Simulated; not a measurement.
# Ga4ErV2, PBE +U: a self-consistent calculation at fixed positions

Program: an electronic-structure code (development build), plane waves with its own PAW datasets. The cell is a slab in vacuum. It was generated, and needn't be a real material.

## Input

Lengths are in Å, energies in eV and positions fractional. Keys for the starting density, mixing and convergence are left out.

```yaml
crystal:
  lattice:
    - [8.390229, 0.0, 0.0]
    - [0.901733, -5.221707, 0.0]
    - [0.0, 0.0, 15.088064]
  atoms:
    - { symbol: Ga, position: [0.268064, 0.054525, 0.130516] }
    - { symbol: Ga, position: [0.938897, 0.65923, 0.028812] }
    - { symbol: Ga, position: [0.976685, 0.332612, 0.142743] }
    - { symbol: Ga, position: [0.781836, 0.106675, 0.086011] }
    - { symbol: Er, position: [0.606922, 0.678772, 0.158601], spin: 3.0 }
    - { symbol: V, position: [0.478292, 0.225826, 0.020682], spin: -2.0 }
    - { symbol: V, position: [0.254131, 0.517945, 0.10382], spin: 2.0 }
kpoints:
  mp_grid: { grid: [2, 4, 1], shift: [0.5, 0.5, 0.0] }
magnetization:
  spin_polarized: true
scf:
  occupations: { method: fermi_dirac }
hamiltonian:
  pseudopotentials: { kind: paw }
  xc: pbe
  hubbard:
    projectors: all-electron-ortho-atomic
    sites:
      - { species: Er, l: f, u_eff: 6.38 }
      - { species: V, l: d, u_eff: 1.24 }
basis:
  ecutwfc: 420
```

## Result

- Free energy: -33035.3966 eV per cell, -4719.3424 eV per atom (its zero depends on the PAW datasets)
- Energy extrapolated to zero smearing: -33035.2844 eV per cell
- Valence electrons: 100
- k-points at the start of the run: 4
- Spin: collinear
- Total spin moment of the cell: about 2.2 μB

Electrons near each atom are the smooth valence density's integral over a sphere (radii in Å: Ga 1.40, Er 1.40, V 1.40). The spheres may overlap, only waves up to 11 Å⁻¹ are summed, and the values aren't ionic charges. The spin moments are the program's own, from other spheres that don't overlap.

| Atom | Electrons | Spin moment, μB |
|---|---|---|
| Ga 1 | 11.98 | 0.02 |
| Ga 2 | 11.83 | 0.02 |
| Ga 3 | 12.10 | -0.02 |
| Ga 4 | 12.01 | 0.00 |
| Er 5 | 19.98 | 2.03 |
| V 6 | 11.84 | -2.65 |
| V 7 | 11.93 | 2.49 |

Long-wave Fourier components of the smooth valence density, as its integral over the cell times exp(-iG·r), in electrons:

| h k l | d, Å | Re | Im |
|---|---|---|---|
| 0 0 1 | 15.088 | 74.7 | -55.6 |
| 1 0 0 | 8.268 | -3.61 | 5.07 |
| 0 0 2 | 7.544 | 20.0 | -72.1 |
| 1 0 1 | 7.251 | 1.59 | 6.57 |
| 1 0 -1 | 7.251 | -3.35 | -0.03 |
| 1 0 2 | 5.573 | 5.14 | 1.93 |
| 1 0 -2 | 5.573 | 2.44 | -0.81 |
| 0 1 0 | 5.222 | -9.48 | -4.00 |
| 0 0 3 | 5.029 | -22.2 | -46.2 |
| 0 1 1 | 4.935 | -5.08 | 0.27 |
| 0 1 -1 | 4.935 | -6.82 | -12.0 |
| 1 1 0 | 4.799 | -14.9 | -3.54 |
| 1 1 1 | 4.573 | -28.3 | 14.6 |
| 1 1 -1 | 4.573 | 5.86 | 1.11 |

This state isn't known to be the ground state. An open f shell has many self-consistent states, and a run often ends in a higher one.
